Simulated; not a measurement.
# Se8In8, PBE: a self-consistent calculation at fixed positions

Program: an electronic-structure code (development build), plane waves with its own PAW datasets. The cell is a slab in vacuum. It was generated, and needn't be a real material.

## Input

Lengths are in Å, energies in eV and positions fractional. Keys for the starting density, mixing and convergence are left out.

```yaml
crystal:
  lattice:
    - [4.621356, 0.0, 0.0]
    - [-0.463729, -10.908642, 0.0]
    - [0.0, 0.0, 23.20999109]
  atoms:
    - { symbol: Se, position: [0.489963, 0.841762, 0.36701027] }
    - { symbol: Se, position: [0.467241, 0.83663, 0.54084478] }
    - { symbol: Se, position: [0.519315, 0.156106, 0.37121822] }
    - { symbol: Se, position: [0.527236, 0.162767, 0.54742021] }
    - { symbol: Se, position: [0.017091, 0.656833, 0.45593274] }
    - { symbol: Se, position: [0.041958, 0.655705, 0.6337784] }
    - { symbol: Se, position: [0.987673, 0.32531, 0.45963046] }
    - { symbol: Se, position: [0.983351, 0.347971, 0.63265808] }
    - { symbol: In, position: [0.614393, 0.616732, 0.3662216] }
    - { symbol: In, position: [0.64991, 0.616808, 0.5482344] }
    - { symbol: In, position: [0.407447, 0.405017, 0.36740315] }
    - { symbol: In, position: [0.398325, 0.383167, 0.54924174] }
    - { symbol: In, position: [0.85148, 0.881907, 0.45094267] }
    - { symbol: In, position: [0.904406, 0.888424, 0.63108074] }
    - { symbol: In, position: [0.109467, 0.109133, 0.45128817] }
    - { symbol: In, position: [0.126835, 0.105497, 0.6292213] }
kpoints:
  mp_grid: { grid: [4, 2, 1], shift: [0.0, 0.5, 0.0] }
magnetization:
  spin_polarized: false
scf:
  occupations: { method: gaussian, width: 0.1141 }
  lower_state_search: "off"
hamiltonian:
  pseudopotentials: { kind: paw }
  xc: pbe
efield:
  axis: 3
  dipole_correction: true
basis:
  ecutwfc: 420
```

## Result

- Free energy: -88537.1868 eV per cell, -5533.5742 eV per atom (its zero depends on the PAW datasets)
- Energy extrapolated to zero smearing: -88537.1730 eV per cell
- Valence electrons: 232
- k-points at the start of the run: 4
- Spin: not polarised

Electrons near each atom are the smooth valence density's integral over a sphere (radii in Å: Se 1.40, In 1.40). The spheres may overlap, only waves up to 11 Å⁻¹ are summed, and the values aren't ionic charges.

| Atom | Electrons |
|---|---|
| Se 1 | 14.96 |
| Se 2 | 14.95 |
| Se 3 | 14.85 |
| Se 4 | 15.00 |
| Se 5 | 14.97 |
| Se 6 | 14.87 |
| Se 7 | 14.99 |
| Se 8 | 14.84 |
| In 9 | 11.51 |
| In 10 | 11.45 |
| In 11 | 11.39 |
| In 12 | 11.44 |
| In 13 | 11.50 |
| In 14 | 11.41 |
| In 15 | 11.48 |
| In 16 | 11.42 |

Long-wave Fourier components of the smooth valence density, as its integral over the cell times exp(-iG·r), in electrons:

| h k l | d, Å | Re | Im |
|---|---|---|---|
| 0 0 1 | 23.210 | -188 | 0.34 |
| 0 0 2 | 11.605 | 84.1 | -0.60 |
| 0 1 0 | 10.909 | 0.04 | 1.63 |
| 0 1 1 | 9.873 | 0.95 | -1.08 |
| 0 1 -1 | 9.873 | -2.24 | -0.21 |
| 0 1 2 | 7.948 | -0.48 | 0.27 |
| 0 1 -2 | 7.948 | 3.85 | -2.86 |
| 0 0 3 | 7.737 | 15.1 | 0.68 |
| 0 1 3 | 6.311 | -0.17 | -1.00 |
| 0 1 -3 | 6.311 | -3.17 | 5.24 |
| 0 0 4 | 5.803 | -57.7 | -0.54 |
| 0 2 0 | 5.454 | -33.2 | -1.88 |
| 0 2 1 | 5.310 | 27.5 | 1.60 |
| 0 2 -1 | 5.310 | 29.4 | 1.76 |

This state isn't known to be the ground state.
